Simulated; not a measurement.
# Ag4Hg2S4, BLYP: a self-consistent calculation at fixed positions

Program: an electronic-structure code (development build), plane waves with its own PAW datasets. The cell is a slab in vacuum. It was generated, and needn't be a real material.

## Input

Lengths are in Å, energies in eV and positions fractional. Keys for the starting density, mixing and convergence are left out.

```yaml
crystal:
  lattice:
    - [4.12669, 0.0, 0.0]
    - [-0.12232, -7.99975, 0.0]
    - [0.0, 0.0, 17.29628]
  atoms:
    - { symbol: Ag, position: [0.753531, 0.159764, 0.313027] }
    - { symbol: Ag, position: [0.870222, 0.661105, 0.191432] }
    - { symbol: Ag, position: [0.647042, 0.845827, 0.018402] }
    - { symbol: Ag, position: [0.52058, 0.348242, 0.128907] }
    - { symbol: Hg, position: [0.162547, 0.027403, 0.169032] }
    - { symbol: Hg, position: [0.486059, 0.521669, 0.348352] }
    - { symbol: S, position: [0.108598, 0.40481, 0.247269] }
    - { symbol: S, position: [0.53666, 0.913484, 0.262659] }
    - { symbol: S, position: [0.292256, 0.653349, 0.084148] }
    - { symbol: S, position: [0.903571, 0.146007, 0.06553] }
kpoints:
  mp_grid: { grid: [4, 3, 1], shift: [0.0, 0.5, 0.0] }
magnetization:
  spin_polarized: false
scf:
  occupations: { method: fermi_dirac }
  lower_state_search: "off"
hamiltonian:
  pseudopotentials: { kind: paw }
  xc: blyp
basis:
  ecutwfc: 420
```

## Result

- Free energy: -61729.5807 eV per cell, -6172.9581 eV per atom (its zero depends on the PAW datasets)
- Energy extrapolated to zero smearing: -61729.4707 eV per cell
- Valence electrons: 140
- k-points at the start of the run: 7
- Spin: not polarised

Electrons near each atom are the smooth valence density's integral over a sphere (radii in Å: Ag 1.40, Hg 1.40, S 1.32). The spheres may overlap, only waves up to 11 Å⁻¹ are summed, and the values aren't ionic charges.

| Atom | Electrons |
|---|---|
| Ag 1 | 17.99 |
| Ag 2 | 17.97 |
| Ag 3 | 17.90 |
| Ag 4 | 17.92 |
| Hg 5 | 18.69 |
| Hg 6 | 18.47 |
| S 7 | 5.23 |
| S 8 | 5.31 |
| S 9 | 5.19 |
| S 10 | 5.29 |

Long-wave Fourier components of the smooth valence density, as its integral over the cell times exp(-iG·r), in electrons:

| h k l | d, Å | Re | Im |
|---|---|---|---|
| 0 0 1 | 17.296 | 39.3 | -101 |
| 0 0 2 | 8.648 | -29.7 | -27.6 |
| 0 1 0 | 8.000 | 0.11 | -0.51 |
| 0 1 1 | 7.261 | 6.11 | 17.4 |
| 0 1 -1 | 7.261 | 23.8 | 6.88 |
| 0 1 2 | 5.872 | 11.7 | 4.05 |
| 0 1 -2 | 5.872 | 2.59 | 23.8 |
| 0 0 3 | 5.765 | 5.52 | -6.81 |
| 0 1 3 | 4.677 | -2.33 | 9.54 |
| 0 1 -3 | 4.677 | 4.98 | -5.52 |
| 0 0 4 | 4.324 | -14.0 | -9.79 |
| 1 0 0 | 4.126 | -19.3 | 22.4 |
| 1 0 1 | 4.014 | 11.2 | 11.8 |
| 1 0 -1 | 4.014 | -12.4 | -2.94 |

This state isn't known to be the ground state.
